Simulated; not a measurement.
# Bi2Pd4Gd4, PBE: a self-consistent calculation at fixed positions

Program: an electronic-structure code (development build), plane waves with its own PAW datasets. The cell is a known structure type with other elements put in, then strained and with its atoms displaced. It was generated, and needn't be a real material.

## Input

Lengths are in Å, energies in eV and positions fractional. Keys for the starting density, mixing and convergence are left out.

```yaml
crystal:
  lattice:
    - [7.837312, 0.000176, 0.003695]
    - [0.000176, 7.826406, 0.003211]
    - [0.001767, 0.001535, 3.740666]
  atoms:
    - { symbol: Bi, position: [0.991729, 0.003236, 0.00822] }
    - { symbol: Bi, position: [0.503631, 0.501488, 0.974775] }
    - { symbol: Pd, position: [0.366159, 0.873751, 0.996202] }
    - { symbol: Pd, position: [0.117396, 0.367799, 0.008416] }
    - { symbol: Pd, position: [0.619228, 0.120078, 0.000916] }
    - { symbol: Pd, position: [0.890038, 0.633134, 0.993055] }
    - { symbol: Gd, position: [0.173289, 0.672043, 0.49028] }
    - { symbol: Gd, position: [0.332699, 0.169368, 0.499398] }
    - { symbol: Gd, position: [0.825758, 0.329886, 0.49071] }
    - { symbol: Gd, position: [0.670032, 0.827309, 0.496519] }
kpoints:
  mp_grid: { grid: [3, 3, 5], shift: [0.0, 0.0, 0.5] }
magnetization:
  spin_polarized: false
scf:
  occupations: { method: fermi_dirac }
  lower_state_search: "off"
hamiltonian:
  pseudopotentials: { kind: paw }
  xc: pbe
basis:
  ecutwfc: 420
```

## Result

- Free energy: -89993.7480 eV per cell, -8999.3748 eV per atom (its zero depends on the PAW datasets)
- Energy extrapolated to zero smearing: -89992.0398 eV per cell
- Valence electrons: 174
- k-points at the start of the run: 23
- Spin: not polarised

Electrons near each atom are the smooth valence density's integral over a sphere (radii in Å: Bi 1.40, Pd 1.40, Gd 1.40). The spheres may overlap, only waves up to 11 Å⁻¹ are summed, and the values aren't ionic charges.

| Atom | Electrons |
|---|---|
| Bi 1 | 12.88 |
| Bi 2 | 12.88 |
| Pd 3 | 17.36 |
| Pd 4 | 17.34 |
| Pd 5 | 17.37 |
| Pd 6 | 17.36 |
| Gd 7 | 15.92 |
| Gd 8 | 15.90 |
| Gd 9 | 15.89 |
| Gd 10 | 15.89 |

Long-wave Fourier components of the smooth valence density, as its integral over the cell times exp(-iG·r), in electrons:

| h k l | d, Å | Re | Im |
|---|---|---|---|
| 1 0 0 | 7.837 | 0.94 | -0.49 |
| 0 1 0 | 7.826 | 1.44 | 0.64 |
| 1 1 0 | 5.538 | -20.2 | 0.71 |
| 1 -1 0 | 5.538 | -21.9 | -0.68 |
| 2 0 0 | 3.919 | -4.49 | 0.49 |
| 0 2 0 | 3.913 | -9.79 | -0.68 |
| 0 0 1 | 3.741 | 23.9 | -0.65 |
| 2 1 0 | 3.504 | -4.54 | 0.20 |
| 2 -1 0 | 3.504 | 0.04 | 2.58 |
| 1 2 0 | 3.501 | -1.42 | 1.66 |
| 1 -2 0 | 3.501 | -2.62 | 0.56 |
| 1 0 1 | 3.377 | 1.77 | -3.32 |
| 0 1 1 | 3.376 | 0.18 | -0.98 |
| 1 0 -1 | 3.375 | 2.53 | 1.85 |

This state isn't known to be the ground state.
